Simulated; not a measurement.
# CrO3H2, a composed functional: a self-consistent calculation at fixed positions

Program: an electronic-structure code (development build), plane waves with its own PAW datasets. The system is an isolated atom, molecule or cluster in a periodic box.

## Input

Lengths are in Å, energies in eV and positions fractional. Keys for the starting density, mixing and convergence are left out.

```yaml
crystal:
  lattice:
    - [12.196379, 0.0, 0.0]
    - [0.0, 12.260797, 0.0]
    - [0.0, 0.0, 11.126443]
  atoms:
    - { symbol: Cr, position: [0.55971426, 0.490646048, 0.486627255], spin: 3 }
    - { symbol: O, position: [0.587214376, 0.357969504, 0.548005501] }
    - { symbol: O, position: [0.640139789, 0.603432928, 0.540143509] }
    - { symbol: H, position: [0.621917202, 0.642030496, 0.605535102] }
    - { symbol: O, position: [0.427612516, 0.511229216, 0.394464898] }
    - { symbol: H, position: [0.359860211, 0.525114009, 0.433779836] }
kpoints:
  mp_grid: { grid: [1, 1, 1], shift: [0.0, 0.0, 0.0] }
magnetization:
  spin_polarized: true
scf:
  occupations: { method: fermi_dirac }
hamiltonian:
  pseudopotentials: { kind: paw }
  xc: { exchange: { slater: 0.42, pbe: 0.58 }, correlation: lda }
basis:
  ecutwfc: 420
```

## Result

- Free energy: -5099.6774 eV per cell, -849.9462 eV per atom (its zero depends on the PAW datasets)
- Energy extrapolated to zero smearing: -5099.6707 eV per cell
- Valence electrons: 34
- k-points at the start of the run: 1
- Spin: collinear
- Total spin moment of the cell: about 2.0 μB

Electrons near each atom are the smooth valence density's integral over a sphere (radii in Å: Cr 1.40, O 0.95, H 0.66). The spheres may overlap, only waves up to 11 Å⁻¹ are summed, and the values aren't ionic charges. The spin moments are the program's own, from other spheres that don't overlap.

| Atom | Electrons | Spin moment, μB |
|---|---|---|
| Cr 1 | 13.94 | 1.74 |
| O 2 | 5.41 | -0.35 |
| O 3 | 5.89 | -0.01 |
| H 4 | 1.24 | 0.00 |
| O 5 | 5.78 | -0.01 |
| H 6 | 1.08 | 0.00 |

Long-wave Fourier components of the smooth valence density, as its integral over the cell times exp(-iG·r), in electrons:

| h k l | d, Å | Re | Im |
|---|---|---|---|
| 0 1 0 | 12.261 | -29.3 | -0.69 |
| 1 0 0 | 12.196 | -28.0 | 9.96 |
| 0 0 1 | 11.126 | -30.9 | -1.40 |
| 1 1 0 | 8.647 | 24.1 | -5.90 |
| 1 -1 0 | 8.647 | 24.6 | -8.93 |
| 0 1 1 | 8.239 | 27.0 | 3.23 |
| 0 1 -1 | 8.239 | 26.2 | -1.69 |
| 1 0 1 | 8.220 | 21.5 | -8.15 |
| 1 0 -1 | 8.220 | 29.4 | -11.7 |
| 1 1 1 | 6.827 | -19.3 | 3.13 |
| 1 1 -1 | 6.827 | -24.5 | 8.93 |
| 1 -1 1 | 6.827 | -18.6 | 6.87 |
| 1 -1 -1 | 6.827 | -26.2 | 11.3 |
| 0 2 0 | 6.130 | 18.6 | -0.27 |

This state isn't known to be the ground state.
